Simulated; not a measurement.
# CrS, PBE +U: a self-consistent calculation at fixed positions

Program: an electronic-structure code (development build), plane waves with its own PAW datasets. The cell is a known structure type with other elements put in, at an estimated volume. It was generated, and needn't be a real material.

## Input

Lengths are in Å, energies in eV and positions fractional. Keys for the starting density, mixing and convergence are left out.

```yaml
crystal:
  lattice:
    - [0.0, 2.60585955, 2.60585955]
    - [2.60585955, 0.0, 2.60585955]
    - [2.60585955, 2.60585955, 0.0]
  atoms:
    - { symbol: Cr, position: [0.0, 0.0, 0.0], spin: 4.0 }
    - { symbol: S, position: [0.5, 0.5, 0.5] }
kpoints:
  mp_grid: { grid: [6, 6, 6], shift: [0.0, 0.0, 0.0] }
magnetization:
  spin_polarized: true
scf:
  occupations: { method: fermi_dirac }
  lower_state_search: "off"
hamiltonian:
  pseudopotentials: { kind: paw }
  xc: pbe
  hubbard:
    projectors: all-electron-ortho-atomic
    sites: [{ species: Cr, l: d, u_eff: 6.85 }]
basis:
  ecutwfc: 420
```

## Result

- Free energy: -4278.2033 eV per cell, -2139.1016 eV per atom (its zero depends on the PAW datasets)
- Energy extrapolated to zero smearing: -4278.1906 eV per cell
- Valence electrons: 20
- k-points at the start of the run: 16
- Spin: collinear
- Total spin moment of the cell: about 4.0 μB

Electrons near each atom are the smooth valence density's integral over a sphere (radii in Å: Cr 1.40, S 1.32). The spheres may overlap, only waves up to 11 Å⁻¹ are summed, and the values aren't ionic charges. The spin moments are the program's own, from other spheres that don't overlap.

| Atom | Electrons | Spin moment, μB |
|---|---|---|
| Cr 1 | 13.01 | 3.88 |
| S 2 | 5.39 | -0.35 |

Eigenvalues of the Hubbard occupation matrices (spin up; spin down):

- Cr 1 3d: 0.80 0.80 0.99 0.99 0.99; 0.02 0.02 0.02 0.08 0.08

Long-wave Fourier components of the smooth valence density, as the integral over the cell of the density times exp(-iG·r), in electrons:

| h k l | d, Å | Re | Im |
|---|---|---|---|
| 0 0 1 | 3.009 | 6.77 | 0.00 |
| 0 1 0 | 3.009 | 6.77 | 0.00 |
| 1 0 0 | 3.009 | 6.77 | 0.00 |
| 1 1 1 | 3.009 | 6.77 | 0.00 |
| 0 1 1 | 2.606 | 10.5 | 0.00 |
| 1 0 1 | 2.606 | 10.5 | 0.00 |
| 1 1 0 | 2.606 | 10.5 | 0.00 |
| 0 1 -1 | 1.843 | 6.64 | 0.00 |
| 1 0 -1 | 1.843 | 6.64 | 0.00 |
| 1 1 2 | 1.843 | 6.64 | 0.00 |
| 1 2 1 | 1.843 | 6.64 | 0.00 |
| 1 -1 0 | 1.843 | 6.64 | 0.00 |
| 2 1 1 | 1.843 | 6.64 | 0.00 |
| 0 1 2 | 1.571 | 4.89 | 0.00 |

This state isn't known to be the ground state.
